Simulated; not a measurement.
# Ni4W, PBE0: a self-consistent calculation at fixed positions

Program: an electronic-structure code (development build), plane waves with its own PAW datasets. The cell is strained, with displaced atoms. It was generated, and needn't be a real material.

## Input

Lengths are in Å, energies in eV and positions fractional. Keys for the starting density, mixing and convergence are left out.

```yaml
crystal:
  lattice:
    - [-0.015623, -0.003371, 3.648273]
    - [2.901228, -2.931518, 1.814258]
    - [2.905508, 2.920176, -1.839452]
  atoms:
    - { symbol: Ni, position: [0.411864, 0.811072, 0.653872] }
    - { symbol: Ni, position: [0.266942, 0.413018, 0.833102] }
    - { symbol: Ni, position: [0.623802, 0.225855, 0.423358] }
    - { symbol: Ni, position: [0.819444, 0.60975, 0.170259] }
    - { symbol: W, position: [0.024109, 0.006557, 0.980769] }
kpoints:
  mp_grid: { grid: [4, 3, 3], shift: [0, 0, 0] }
magnetization:
  spin_polarized: false
scf:
  occupations: { method: fermi_dirac, width: 0.082 }
hamiltonian:
  pseudopotentials: { kind: paw }
  xc: pbe0
basis:
  ecutwfc: 420
```

## Result

The hybrid ran on the mesh above. Its free energy and density were then corrected to a 6×4×5 mesh, by adding the change that a PBE run showed between the two meshes.

- Free energy: -33733.1694 eV per cell, -6746.6339 eV per atom (its zero depends on the PAW datasets)
- Valence electrons: 86
- k-points at the start of the run: 19
- Spin: not polarised

Electrons near each atom are the smooth valence density's integral over a sphere (radii in Å: Ni 1.38, W 1.40). The spheres may overlap, only waves up to 11 Å⁻¹ are summed, and the values aren't ionic charges.

| Atom | Electrons |
|---|---|
| Ni 1 | 18.12 |
| Ni 2 | 18.09 |
| Ni 3 | 17.86 |
| Ni 4 | 17.97 |
| W 5 | 12.51 |

Long-wave Fourier components of the smooth valence density, as the integral over the cell of the density times exp(-iG·r), in electrons:

| h k l | d, Å | Re | Im |
|---|---|---|---|
| 0 1 0 | 4.129 | -7.30 | 0.44 |
| 0 0 1 | 4.112 | 2.27 | 6.57 |
| 1 0 -1 | 3.101 | -8.80 | 4.20 |
| 1 1 -1 | 3.098 | -10.8 | -5.19 |
| 1 0 0 | 3.093 | -9.93 | 0.10 |
| 1 1 0 | 3.077 | -0.65 | 2.75 |
| 0 1 -1 | 2.924 | -5.72 | 1.87 |
| 0 1 1 | 2.903 | -11.4 | 8.30 |
| 1 -1 0 | 2.128 | -3.96 | -2.47 |
| 1 1 -2 | 2.127 | 44.7 | -3.17 |
| 1 -1 -1 | 2.127 | 47.0 | 0.25 |
| 1 0 -2 | 2.124 | -5.19 | 7.62 |
| 1 2 -1 | 2.124 | -3.56 | -2.99 |
| 1 0 1 | 2.116 | 44.6 | -13.5 |

This state isn't known to be the ground state. Spin polarisation was switched off, and a magnetic state may lie much lower.
